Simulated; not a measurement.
# Ce4, PBEsol with spin-orbit coupling: a self-consistent calculation at fixed positions

Program: an electronic-structure code (development build), plane waves with its own PAW datasets. The cell is a known structure type with other elements put in, at an estimated volume. It was generated, and needn't be a real material.

## Input

Lengths are in Å, energies in eV and positions fractional. Keys for the starting density, mixing and convergence are left out.

```yaml
crystal:
  lattice:
    - [0.0, 6.596282, 0.0]
    - [3.808366, 0.0, 0.0]
    - [0.0, 0.0, 5.996834]
  atoms:
    - { symbol: Ce, position: [0.333335, 0.999995, 0.25], spin: 1, spin_axis: [0.0, 0.0, 1.0] }
    - { symbol: Ce, position: [0.833335, 0.499995, 0.25], spin: 1, spin_axis: [0.0, 0.0, 1.0] }
    - { symbol: Ce, position: [0.166665, 0.499995, 0.75], spin: 1, spin_axis: [0.0, 0.0, 1.0] }
    - { symbol: Ce, position: [0.666665, 0.999995, 0.75], spin: 1, spin_axis: [0.0, 0.0, 1.0] }
kpoints:
  mp_grid: { grid: [3, 5, 3], shift: [0.5, 0.0, 0.0] }
magnetization:
  noncollinear: true
  spin_orbit: true
scf:
  occupations: { method: fermi_dirac, width: 0.128 }
hamiltonian:
  pseudopotentials: { kind: paw_fr }
  xc: pbesol
basis:
  ecutwfc: 420
```

## Result

- Free energy: -25961.0556 eV per cell, -6490.2639 eV per atom (its zero depends on the PAW datasets)
- Energy extrapolated to zero smearing: -25960.4018 eV per cell
- Valence electrons: 48
- k-points at the start of the run: 12
- Spin: spinor wavefunctions
- Total spin moment of the cell: about (0.0, 0.0, 3.5) μB

Electrons near each atom are the smooth valence density's integral over a sphere (radii in Å: Ce 1.40). The spheres may overlap, only waves up to 11 Å⁻¹ are summed, and the values aren't ionic charges. The spin moments are the program's own, under a smooth weight round each atom that overlaps its neighbours', so an atom can show some of a neighbour's spin and they needn't add up to the total.

| Atom | Electrons | Spin moment (x, y, z), μB |
|---|---|---|
| Ce 1 | 9.31 | 0.00, 0.00, 0.67 |
| Ce 2 | 9.31 | 0.00, 0.00, 0.67 |
| Ce 3 | 9.31 | 0.00, 0.00, 0.67 |
| Ce 4 | 9.31 | 0.00, 0.00, 0.67 |

Long-wave Fourier components of the smooth valence density, as its integral over the cell times exp(-iG·r), in electrons:

| h k l | d, Å | Re | Im |
|---|---|---|---|
| 1 1 0 | 3.298 | -10.5 | 0.00 |
| 1 -1 0 | 3.298 | -10.5 | 0.00 |
| 2 0 0 | 3.298 | -10.5 | 0.00 |
| 0 0 2 | 2.998 | -18.0 | 0.00 |
| 1 1 1 | 2.890 | -14.7 | 0.00 |
| 1 1 -1 | 2.890 | 14.7 | 0.00 |
| 1 -1 1 | 2.890 | -14.7 | 0.00 |
| 1 -1 -1 | 2.890 | 14.7 | 0.00 |
| 2 0 1 | 2.890 | 14.7 | 0.00 |
| 2 0 -1 | 2.890 | -14.7 | 0.00 |
| 1 1 2 | 2.219 | 4.75 | 0.00 |
| 1 1 -2 | 2.219 | 4.75 | 0.00 |
| 1 -1 2 | 2.219 | 4.75 | 0.00 |
| 1 -1 -2 | 2.219 | 4.75 | 0.00 |

This state isn't known to be the ground state. An open f shell has many self-consistent states, and a run often ends in a higher one.
